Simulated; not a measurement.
# PdRb2Br6, r2SCAN: a self-consistent calculation at fixed positions

Program: an electronic-structure code (development build), plane waves with its own PAW datasets. The cell is a crystal's, with a point defect. It was generated, and needn't be a real material.

## Input

Lengths are in Å, energies in eV and positions fractional. Keys for the starting density, mixing and convergence are left out.

```yaml
crystal:
  lattice:
    - [0.000476, 5.179137, 5.177264]
    - [5.179185, 0.000362, 5.177377]
    - [5.182017, 5.182083, -0.00247]
  atoms:
    - { symbol: Pd, position: [0.0088, 0.003479, 0.999157] }
    - { symbol: Rb, position: [0.254567, 0.237017, 0.251622] }
    - { symbol: Rb, position: [0.7554, 0.752256, 0.74522] }
    - { symbol: Br, position: [0.749252, 0.249396, 0.240231] }
    - { symbol: Br, position: [0.240743, 0.751618, 0.24293] }
    - { symbol: Br, position: [0.237971, 0.752915, 0.773578] }
    - { symbol: Br, position: [0.767147, 0.232404, 0.756888] }
    - { symbol: Br, position: [0.233498, 0.237296, 0.750637] }
    - { symbol: Br, position: [0.765444, 0.762346, 0.236225] }
kpoints:
  mp_grid: { grid: [3, 3, 3], shift: [0.0, 0.0, 0.0] }
magnetization:
  spin_polarized: false
scf:
  occupations: { method: fermi_dirac }
  lower_state_search: "off"
hamiltonian:
  pseudopotentials: { kind: paw }
  xc: r2scan
basis:
  ecutwfc: 500
```

## Result

- Free energy: -30309.1034 eV per cell, -3367.6782 eV per atom (its zero depends on the PAW datasets)
- Energy extrapolated to zero smearing: -30309.0993 eV per cell
- Valence electrons: 78
- k-points at the start of the run: 14
- Spin: not polarised

Electrons near each atom are the smooth valence density's integral over a sphere (radii in Å: Pd 1.40, Rb 1.40, Br 1.40). The spheres may overlap, only waves up to 11 Å⁻¹ are summed, and the values aren't ionic charges.

| Atom | Electrons |
|---|---|
| Pd 1 | 17.37 |
| Rb 2 | 7.45 |
| Rb 3 | 7.45 |
| Br 4 | 6.06 |
| Br 5 | 6.08 |
| Br 6 | 6.08 |
| Br 7 | 6.06 |
| Br 8 | 6.14 |
| Br 9 | 6.07 |

Long-wave Fourier components of the smooth valence density, as its integral over the cell times exp(-iG·r), in electrons:

| h k l | d, Å | Re | Im |
|---|---|---|---|
| 0 0 1 | 5.984 | 17.7 | 0.03 |
| 1 1 1 | 5.981 | 18.5 | -1.03 |
| 0 1 0 | 5.980 | 18.2 | -0.28 |
| 1 0 0 | 5.980 | 18.3 | -0.84 |
| 1 0 1 | 5.180 | 12.4 | 0.20 |
| 0 1 1 | 5.180 | 12.4 | 0.67 |
| 1 1 0 | 5.179 | 12.4 | -0.65 |
| 1 1 2 | 3.664 | 15.6 | 0.21 |
| 0 1 -1 | 3.663 | 15.5 | 0.08 |
| 1 0 -1 | 3.663 | 15.6 | -1.77 |
| 1 -1 0 | 3.662 | 15.6 | -0.89 |
| 1 2 1 | 3.662 | 15.6 | -0.40 |
| 2 1 1 | 3.662 | 15.7 | -2.03 |
| 1 0 2 | 3.125 | 12.1 | -0.55 |

This state isn't known to be the ground state.
